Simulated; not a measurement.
# SeO2Dy2, PBE +U: a self-consistent calculation at fixed positions

Program: an electronic-structure code (development build), plane waves with its own PAW datasets. The cell is a known structure type with other elements put in, at an estimated volume. It was generated, and needn't be a real material.

## Input

Lengths are in Å, energies in eV and positions fractional. Keys for the starting density, mixing and convergence are left out.

```yaml
crystal:
  lattice:
    - [3.82234222, 0.0, 0.0]
    - [-1.91117111, 3.31024888, 0.0]
    - [0.0, 0.0, 6.76435168]
  atoms:
    - { symbol: Se, position: [0.0, 0.0, 0.0] }
    - { symbol: O, position: [0.3333, 0.6667, 0.62] }
    - { symbol: O, position: [0.6667, 0.3333, 0.38] }
    - { symbol: Dy, position: [0.3333, 0.6667, 0.29], spin: 5.0 }
    - { symbol: Dy, position: [0.6667, 0.3333, 0.71], spin: 5.0 }
kpoints:
  mp_grid: { grid: [5, 5, 3], shift: [0.0, 0.0, 0.0] }
magnetization:
  spin_polarized: true
scf:
  occupations: { method: fermi_dirac, width: 0.0447 }
  lower_state_search: full
hamiltonian:
  pseudopotentials: { kind: paw }
  xc: pbe
  hubbard: { projectors: atomic, sites: [{ species: Dy, l: f, u_eff: 6.23 }] }
basis:
  ecutwfc: 420
```

## Result

- Free energy: -27823.4703 eV per cell, -5564.6941 eV per atom (its zero depends on the PAW datasets)
- Energy extrapolated to zero smearing: -27823.4703 eV per cell
- Valence electrons: 68
- k-points at the start of the run: 38 (the crystal's symmetry wasn't imposed)
- Spin: collinear
- Total spin moment of the cell: about 0.0 μB

Electrons near each atom are the smooth valence density's integral over a sphere (radii in Å: Se 1.40, O 0.95, Dy 1.40). The spheres may overlap, only waves up to 11 Å⁻¹ are summed, and the values aren't ionic charges. The spin moments are the program's own, from other spheres that don't overlap.

| Atom | Electrons | Spin moment, μB |
|---|---|---|
| Se 1 | 15.25 | 0.00 |
| O 2 | 5.74 | 0.01 |
| O 3 | 5.74 | -0.01 |
| Dy 4 | 17.85 | 4.92 |
| Dy 5 | 17.85 | -4.92 |

Long-wave Fourier components of the smooth valence density, as its integral over the cell times exp(-iG·r), in electrons:

| h k l | d, Å | Re | Im |
|---|---|---|---|
| 0 0 1 | 6.764 | -2.39 | 0.00 |
| 0 0 2 | 3.382 | -11.3 | 0.00 |
| 0 1 0 | 3.310 | -6.62 | -0.01 |
| 1 0 0 | 3.310 | -6.62 | -0.01 |
| 1 -1 0 | 3.310 | -6.63 | 0.00 |
| 0 1 1 | 2.973 | 32.8 | 0.00 |
| 0 1 -1 | 2.973 | 1.87 | 0.01 |
| 1 0 1 | 2.973 | 1.87 | 0.01 |
| 1 0 -1 | 2.973 | 32.8 | 0.00 |
| 1 -1 1 | 2.973 | 32.8 | 0.00 |
| 1 -1 -1 | 2.973 | 1.90 | 0.00 |
| 0 1 2 | 2.366 | 15.7 | 0.00 |
| 0 1 -2 | 2.366 | 20.0 | 0.02 |
| 1 0 2 | 2.366 | 20.0 | 0.02 |

This state isn't known to be the ground state. An open f shell has many self-consistent states, and a run often ends in a higher one.
